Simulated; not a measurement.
# Co, a composed functional: a self-consistent calculation at fixed positions

Program: an electronic-structure code (development build), plane waves with its own PAW datasets. The system is an isolated atom, molecule or cluster in a periodic box.

## Input

Lengths are in Å, energies in eV and positions fractional. Keys for the starting density, mixing and convergence are left out.

```yaml
crystal:
  lattice:
    - [11.394972, 0.0, 0.0]
    - [0.0, 10.492452, 0.0]
    - [0.0, 0.0, 10.466723]
  atoms:
    - { symbol: Co, position: [0.52956, 0.197713, 0.97466] }
kpoints:
  mp_grid: { grid: [1, 1, 1], shift: [0.0, 0.0, 0.0] }
magnetization:
  spin_polarized: false
scf:
  occupations: { method: fermi_dirac }
  lower_state_search: "off"
hamiltonian:
  pseudopotentials: { kind: paw }
  xc: { exchange: r2scan, correlation: pbesol }
basis:
  ecutwfc: 500
```

## Result

- Free energy: -5127.9087 eV per cell, -5127.9087 eV per atom (its zero depends on the PAW datasets)
- Energy extrapolated to zero smearing: -5127.5857 eV per cell
- Valence electrons: 17
- k-points at the start of the run: 1
- Spin: not polarised

Electrons near each atom are the smooth valence density's integral over a sphere (radii in Å: Co 1.39). The spheres may overlap, only waves up to 11 Å⁻¹ are summed, and the values aren't ionic charges.

| Atom | Electrons |
|---|---|
| Co 1 | 15.78 |

Long-wave Fourier components of the smooth valence density, as its integral over the cell times exp(-iG·r), in electrons:

| h k l | d, Å | Re | Im |
|---|---|---|---|
| 1 0 0 | 11.395 | -16.3 | 3.06 |
| 0 1 0 | 10.492 | 5.31 | -15.6 |
| 0 0 1 | 10.467 | 16.3 | 2.61 |
| 1 1 0 | 7.719 | -2.29 | 15.9 |
| 1 -1 0 | 7.719 | -7.90 | -14.0 |
| 1 0 1 | 7.708 | -16.0 | 0.43 |
| 1 0 -1 | 7.708 | -15.1 | 5.43 |
| 0 1 1 | 7.410 | 7.49 | -14.1 |
| 0 1 -1 | 7.410 | 2.69 | -15.8 |
| 1 1 1 | 6.212 | -4.64 | 14.9 |
| 1 1 -1 | 6.212 | 0.26 | 15.6 |
| 1 -1 1 | 6.212 | -5.43 | -14.6 |
| 1 -1 -1 | 6.212 | -9.73 | -12.2 |
| 2 0 0 | 5.697 | 14.3 | -5.58 |

A later search on this cell and these settings reached a state 283 meV per atom lower, so the state above isn't the ground state.
